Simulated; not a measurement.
# ReO6Ba2Ca, r2SCAN: a self-consistent calculation at fixed positions

Program: an electronic-structure code (development build), plane waves with its own PAW datasets. The cell is strained, with displaced atoms. It was generated, and needn't be a real material.

## Input

Lengths are in Å, energies in eV and positions fractional. Keys for the starting density, mixing and convergence are left out.

```yaml
crystal:
  lattice:
    - [-0.049796, 4.291152, 4.25117]
    - [4.235967, 0.043557, 4.157817]
    - [4.168213, 4.130045, 0.111312]
  atoms:
    - { symbol: Re, position: [0.994939, 0.000259, 0.007073] }
    - { symbol: O, position: [0.76724, 0.227742, 0.231106] }
    - { symbol: O, position: [0.229129, 0.772447, 0.229959] }
    - { symbol: O, position: [0.23497, 0.767401, 0.762719] }
    - { symbol: O, position: [0.768236, 0.228027, 0.764969] }
    - { symbol: O, position: [0.229379, 0.234446, 0.758683] }
    - { symbol: O, position: [0.764643, 0.773624, 0.22694] }
    - { symbol: Ba, position: [0.254013, 0.247665, 0.248535] }
    - { symbol: Ba, position: [0.764721, 0.743635, 0.745114] }
    - { symbol: Ca, position: [0.499134, 0.494733, 0.500726] }
kpoints:
  mp_grid: { grid: [4, 4, 4], shift: [0.0, 0.5, 0.5] }
magnetization:
  spin_polarized: false
scf:
  occupations: { method: fermi_dirac }
  lower_state_search: "off"
hamiltonian:
  pseudopotentials: { kind: paw }
  xc: r2scan
basis:
  ecutwfc: 500
```

## Result

- Free energy: -28054.8427 eV per cell, -2805.4843 eV per atom (its zero depends on the PAW datasets)
- Energy extrapolated to zero smearing: -28054.7715 eV per cell
- Valence electrons: 81
- k-points at the start of the run: 32
- Spin: not polarised

Electrons near each atom are the smooth valence density's integral over a sphere (radii in Å: Re 1.40, O 0.95, Ba 1.40, Ca 1.40). The spheres may overlap, only waves up to 11 Å⁻¹ are summed, and the values aren't ionic charges.

| Atom | Electrons |
|---|---|
| Re 1 | 14.49 |
| O 2 | 5.75 |
| O 3 | 5.75 |
| O 4 | 5.71 |
| O 5 | 5.73 |
| O 6 | 5.74 |
| O 7 | 5.76 |
| Ba 8 | 7.35 |
| Ba 9 | 7.35 |
| Ca 10 | 8.86 |

Long-wave Fourier components of the smooth valence density, as the integral over the cell of the density times exp(-iG·r), in electrons:

| h k l | d, Å | Re | Im |
|---|---|---|---|
| 1 0 0 | 4.952 | 7.82 | 0.28 |
| 1 1 1 | 4.876 | 7.37 | -0.25 |
| 0 1 0 | 4.806 | 7.70 | -0.28 |
| 0 0 1 | 4.704 | 6.77 | -0.29 |
| 0 1 1 | 4.226 | 17.5 | -0.80 |
| 1 0 1 | 4.184 | 17.5 | 0.86 |
| 1 1 0 | 4.145 | 17.5 | 1.16 |
| 2 1 1 | 3.020 | 12.0 | -0.72 |
| 1 -1 0 | 3.016 | 11.9 | 0.03 |
| 1 2 1 | 2.967 | 11.7 | 0.06 |
| 1 0 -1 | 2.951 | 11.4 | 0.53 |
| 1 1 2 | 2.932 | 11.3 | -0.24 |
| 0 1 -1 | 2.875 | 11.0 | 1.31 |
| 2 0 1 | 2.577 | 0.49 | 0.10 |

This state isn't known to be the ground state.
